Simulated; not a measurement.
# Li9Cu4, a composed functional: a self-consistent calculation at fixed positions

Program: an electronic-structure code (development build), plane waves with its own PAW datasets. The cell is a known structure type with other elements put in, at an estimated volume. It was generated, and needn't be a real material.

## Input

Lengths are in Å, energies in eV and positions fractional. Keys for the starting density, mixing and convergence are left out.

```yaml
crystal:
  lattice:
    - [0.0, 4.45817812, 0.0]
    - [-7.85809972, -2.22908956, 5.12588431]
    - [1.63297073, 0.0, 5.12588431]
  atoms:
    - { symbol: Li, position: [0.7674, 0.5348, 0.8432] }
    - { symbol: Li, position: [0.2326, 0.4652, 0.1568] }
    - { symbol: Cu, position: [0.8495, 0.699, 0.214] }
    - { symbol: Cu, position: [0.1505, 0.301, 0.786] }
    - { symbol: Li, position: [0.9137, 0.8274, 0.6416] }
    - { symbol: Li, position: [0.0863, 0.1726, 0.3584] }
    - { symbol: Li, position: [0.5436, 0.0872, 0.6738] }
    - { symbol: Li, position: [0.4564, 0.9128, 0.3262] }
    - { symbol: Cu, position: [0.6147, 0.2294, 0.0642] }
    - { symbol: Cu, position: [0.3853, 0.7706, 0.9358] }
    - { symbol: Li, position: [0.692, 0.384, 0.472] }
    - { symbol: Li, position: [0.308, 0.616, 0.528] }
    - { symbol: Li, position: [0.0, 0.0, 0.0] }
kpoints:
  mp_grid: { grid: [4, 2, 4], shift: [0.5, 0.5, 0.5] }
magnetization:
  spin_polarized: false
scf:
  occupations: { method: fermi_dirac }
hamiltonian:
  pseudopotentials: { kind: paw }
  xc:
    exchange: { pbe: { weight: 1.0, kappa: 0.817, mu: 0.1001 } }
    correlation: { pbesol: 1.0 }
basis:
  ecutwfc: 420
```

## Result

- Free energy: -28132.9754 eV per cell, -2164.0750 eV per atom (its zero depends on the PAW datasets)
- Energy extrapolated to zero smearing: -28132.8847 eV per cell
- Valence electrons: 103
- k-points at the start of the run: 16
- Spin: not polarised

Electrons near each atom are the smooth valence density's integral over a sphere (radii in Å: Li 1.40, Cu 1.40). The spheres may overlap, only waves up to 11 Å⁻¹ are summed, and the values aren't ionic charges.

| Atom | Electrons |
|---|---|
| Li 1 | 2.57 |
| Li 2 | 2.57 |
| Cu 3 | 18.27 |
| Cu 4 | 18.27 |
| Li 5 | 2.64 |
| Li 6 | 2.64 |
| Li 7 | 2.57 |
| Li 8 | 2.57 |
| Cu 9 | 18.27 |
| Cu 10 | 18.27 |
| Li 11 | 2.60 |
| Li 12 | 2.60 |
| Li 13 | 2.58 |

Long-wave Fourier components of the smooth valence density, as its integral over the cell times exp(-iG·r), in electrons:

| h k l | d, Å | Re | Im |
|---|---|---|---|
| 0 1 0 | 9.043 | -6.30 | 0.00 |
| 0 0 1 | 5.185 | 34.5 | 0.00 |
| 0 1 1 | 5.126 | 17.6 | 0.00 |
| 0 2 0 | 4.522 | -52.9 | 0.00 |
| 1 0 0 | 4.329 | -4.86 | 0.00 |
| 1 -1 0 | 4.329 | -4.86 | 0.00 |
| 0 1 -1 | 4.056 | -13.5 | 0.00 |
| 0 2 1 | 3.972 | -49.4 | 0.00 |
| 1 1 0 | 3.585 | -11.1 | 0.00 |
| 1 -2 0 | 3.585 | -11.1 | 0.00 |
| 1 0 1 | 3.432 | 13.2 | 0.00 |
| 1 -1 -1 | 3.432 | 13.2 | 0.00 |
| 1 0 -1 | 3.223 | -40.3 | 0.00 |
| 1 -1 1 | 3.223 | -40.3 | 0.00 |

This state isn't known to be the ground state.
